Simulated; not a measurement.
# Co2Sb2S2, LDA with spin-orbit coupling: a self-consistent calculation at fixed positions

Program: an electronic-structure code (development build), plane waves with its own PAW datasets. The cell is strained, with displaced atoms. It was generated, and needn't be a real material.

## Input

Lengths are in Å, energies in eV and positions fractional. Keys for the starting density, mixing and convergence are left out.

```yaml
crystal:
  lattice:
    - [4.700916, -0.002208, -0.000396]
    - [-0.002651, 5.634971, -0.001953]
    - [-0.000293, -0.001204, 3.476176]
  atoms:
    - { symbol: Co, position: [0.263828, 0.007808, 0.001004] }
    - { symbol: Co, position: [0.721103, 0.515529, 0.485007] }
    - { symbol: Sb, position: [0.045733, 0.382284, 0.967913] }
    - { symbol: Sb, position: [0.940608, 0.892375, 0.47849] }
    - { symbol: S, position: [0.43433, 0.641147, 0.960547] }
    - { symbol: S, position: [0.565939, 0.104847, 0.547786] }
kpoints:
  mp_grid: { grid: [4, 3, 5], shift: [0.5, 0.0, 0.5] }
magnetization:
  noncollinear: true
  spin_orbit: true
scf:
  occupations: { method: gaussian, width: 0.0214 }
hamiltonian:
  pseudopotentials: { kind: paw_fr }
  xc: lda
basis:
  ecutwfc: 420
```

## Result

- Free energy: -24542.7578 eV per cell, -4090.4596 eV per atom (its zero depends on the PAW datasets)
- Energy extrapolated to zero smearing: -24542.7578 eV per cell
- Valence electrons: 76
- k-points at the start of the run: 30
- Spin: spinor wavefunctions, with every site's spin moment under 0.01 μB

Electrons near each atom are the smooth valence density's integral over a sphere (radii in Å: Co 1.39, Sb 1.40, S 1.32). The spheres may overlap, only waves up to 11 Å⁻¹ are summed, and the values aren't ionic charges.

| Atom | Electrons |
|---|---|
| Co 1 | 17.55 |
| Co 2 | 17.32 |
| Sb 3 | 13.52 |
| Sb 4 | 13.71 |
| S 5 | 5.61 |
| S 6 | 5.73 |

Long-wave Fourier components of the smooth valence density, as its integral over the cell times exp(-iG·r), in electrons:

| h k l | d, Å | Re | Im |
|---|---|---|---|
| 0 1 0 | 5.635 | 1.30 | 0.92 |
| 1 0 0 | 4.701 | 10.4 | 0.77 |
| 1 -1 0 | 3.611 | 5.36 | -19.0 |
| 1 1 0 | 3.608 | -3.42 | -21.6 |
| 0 0 1 | 3.476 | -0.01 | 1.01 |
| 0 1 -1 | 2.959 | 6.42 | -8.83 |
| 0 1 1 | 2.958 | 10.4 | -10.7 |
| 0 2 0 | 2.817 | 26.9 | 8.42 |
| 1 0 -1 | 2.795 | -0.63 | -30.9 |
| 1 0 1 | 2.795 | 3.12 | -31.6 |
| 1 -1 1 | 2.505 | -15.3 | 7.64 |
| 1 -1 -1 | 2.504 | -9.28 | 12.5 |
| 1 1 -1 | 2.504 | -10.5 | -10.2 |
| 1 1 1 | 2.503 | -10.2 | -13.7 |

This state isn't known to be the ground state.
